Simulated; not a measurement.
# S6Rb4, PBE: a self-consistent calculation at fixed positions

Program: an electronic-structure code (development build), plane waves with its own PAW datasets. The cell is strained, with displaced atoms. It was generated, and needn't be a real material.

## Input

Lengths are in Å, energies in eV and positions fractional. Keys for the starting density, mixing and convergence are left out.

```yaml
crystal:
  lattice:
    - [3.913648, 5.324217, 0.037633]
    - [3.803124, -5.244182, -0.063625]
    - [0.026878, -0.075824, -7.915783]
  atoms:
    - { symbol: S, position: [0.052106, 0.372569, 0.149675] }
    - { symbol: S, position: [0.921622, 0.610672, 0.650593] }
    - { symbol: S, position: [0.624933, 0.949349, 0.134751] }
    - { symbol: S, position: [0.389697, 0.061315, 0.66043] }
    - { symbol: Rb, position: [0.570438, 0.438518, 0.317065] }
    - { symbol: Rb, position: [0.432734, 0.567645, 0.811806] }
    - { symbol: Rb, position: [0.135419, 0.907263, 0.039786] }
    - { symbol: Rb, position: [0.895313, 0.114126, 0.542456] }
    - { symbol: S, position: [0.797163, 0.218307, 0.000425] }
    - { symbol: S, position: [0.197467, 0.79043, 0.495187] }
kpoints:
  mp_grid: { grid: [3, 3, 3], shift: [0.5, 0.5, 0.0] }
magnetization:
  spin_polarized: false
scf:
  occupations: { method: fermi_dirac }
  lower_state_search: "off"
hamiltonian:
  pseudopotentials: { kind: paw }
  xc: pbe
basis:
  ecutwfc: 420
```

## Result

- Free energy: -18489.4413 eV per cell, -1848.9441 eV per atom (its zero depends on the PAW datasets)
- Energy extrapolated to zero smearing: -18489.4388 eV per cell
- Valence electrons: 72
- k-points at the start of the run: 14
- Spin: not polarised

Electrons near each atom are the smooth valence density's integral over a sphere (radii in Å: S 1.32, Rb 1.40). The spheres may overlap, only waves up to 11 Å⁻¹ are summed, and the values aren't ionic charges.

| Atom | Electrons |
|---|---|
| S 1 | 5.41 |
| S 2 | 5.25 |
| S 3 | 5.42 |
| S 4 | 5.22 |
| Rb 5 | 7.45 |
| Rb 6 | 7.45 |
| Rb 7 | 7.47 |
| Rb 8 | 7.47 |
| S 9 | 5.57 |
| S 10 | 5.23 |

Long-wave Fourier components of the smooth valence density, as its integral over the cell times exp(-iG·r), in electrons:

| h k l | d, Å | Re | Im |
|---|---|---|---|
| 0 0 1 | 7.915 | 0.52 | 0.61 |
| 1 0 0 | 6.294 | 2.32 | 0.29 |
| 0 1 0 | 6.170 | 2.65 | -1.27 |
| 1 -1 0 | 5.283 | -4.88 | -0.38 |
| 1 0 -1 | 4.940 | -5.38 | -0.14 |
| 1 0 1 | 4.912 | 3.65 | -1.49 |
| 0 1 1 | 4.906 | -3.71 | -0.71 |
| 0 1 -1 | 4.827 | 6.23 | -0.63 |
| 1 -1 -1 | 4.433 | -1.79 | 5.07 |
| 1 -1 1 | 4.355 | -0.29 | 5.20 |
| 0 0 2 | 3.957 | 4.89 | -11.7 |
| 1 1 0 | 3.858 | 14.6 | -2.59 |
| 1 1 1 | 3.477 | -0.70 | -1.80 |
| 1 1 -1 | 3.458 | -0.18 | -0.61 |

This state isn't known to be the ground state.
